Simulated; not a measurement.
# Ta2K2Pt2, a composed functional: a self-consistent calculation at fixed positions

Program: an electronic-structure code (development build), plane waves with its own PAW datasets. The cell is a known structure type with other elements put in, at an estimated volume. It was generated, and needn't be a real material.

## Input

Lengths are in Å, energies in eV and positions fractional. Keys for the starting density, mixing and convergence are left out.

```yaml
crystal:
  lattice:
    - [0.0, 3.564918, 0.0]
    - [6.335335, -1.782459, 0.0]
    - [1.757669, 0.0, -5.933792]
  atoms:
    - { symbol: Ta, position: [0.362, 0.724, 0.851] }
    - { symbol: Ta, position: [0.638, 0.276, 0.149] }
    - { symbol: K, position: [0.128, 0.256, 0.654] }
    - { symbol: K, position: [0.872, 0.744, 0.346] }
    - { symbol: Pt, position: [0.748, 0.496, 0.76] }
    - { symbol: Pt, position: [0.252, 0.504, 0.24] }
kpoints:
  mp_grid: { grid: [5, 3, 3], shift: [0.0, 0.0, 0.5] }
magnetization:
  spin_polarized: false
scf:
  occupations: { method: gaussian, width: 0.0152 }
  lower_state_search: "off"
hamiltonian:
  pseudopotentials: { kind: paw }
  xc: { exchange: { slater: 0.24, b88: 0.76 }, correlation: pbe }
basis:
  ecutwfc: 420
```

## Result

- Free energy: -47733.4208 eV per cell, -7955.5701 eV per atom (its zero depends on the PAW datasets)
- Energy extrapolated to zero smearing: -47733.4199 eV per cell
- Valence electrons: 80
- k-points at the start of the run: 23
- Spin: not polarised

Electrons near each atom are the smooth valence density's integral over a sphere (radii in Å: Ta 1.40, K 1.40, Pt 1.40). The spheres may overlap, only waves up to 11 Å⁻¹ are summed, and the values aren't ionic charges.

| Atom | Electrons |
|---|---|
| Ta 1 | 11.35 |
| Ta 2 | 11.35 |
| K 3 | 8.28 |
| K 4 | 8.28 |
| Pt 5 | 17.51 |
| Pt 6 | 17.51 |

Long-wave Fourier components of the smooth valence density, as its integral over the cell times exp(-iG·r), in electrons:

| h k l | d, Å | Re | Im |
|---|---|---|---|
| 0 1 0 | 6.074 | -35.7 | 0.00 |
| 0 0 1 | 5.934 | 6.12 | 0.00 |
| 0 1 1 | 5.016 | -6.87 | 0.00 |
| 0 1 -1 | 3.746 | -0.65 | 0.00 |
| 1 0 0 | 3.421 | -2.03 | 0.00 |
| 1 -1 0 | 3.421 | -2.03 | 0.00 |
| 0 2 1 | 3.082 | 1.78 | 0.00 |
| 1 0 1 | 3.072 | -17.1 | 0.00 |
| 1 -1 -1 | 3.072 | -17.1 | 0.00 |
| 0 2 0 | 3.037 | -0.67 | 0.00 |
| 0 1 2 | 3.026 | 0.84 | 0.00 |
| 0 0 2 | 2.967 | -28.6 | 0.00 |
| 1 0 -1 | 2.866 | -1.14 | 0.00 |
| 1 -1 1 | 2.866 | -1.14 | 0.00 |

This state isn't known to be the ground state.
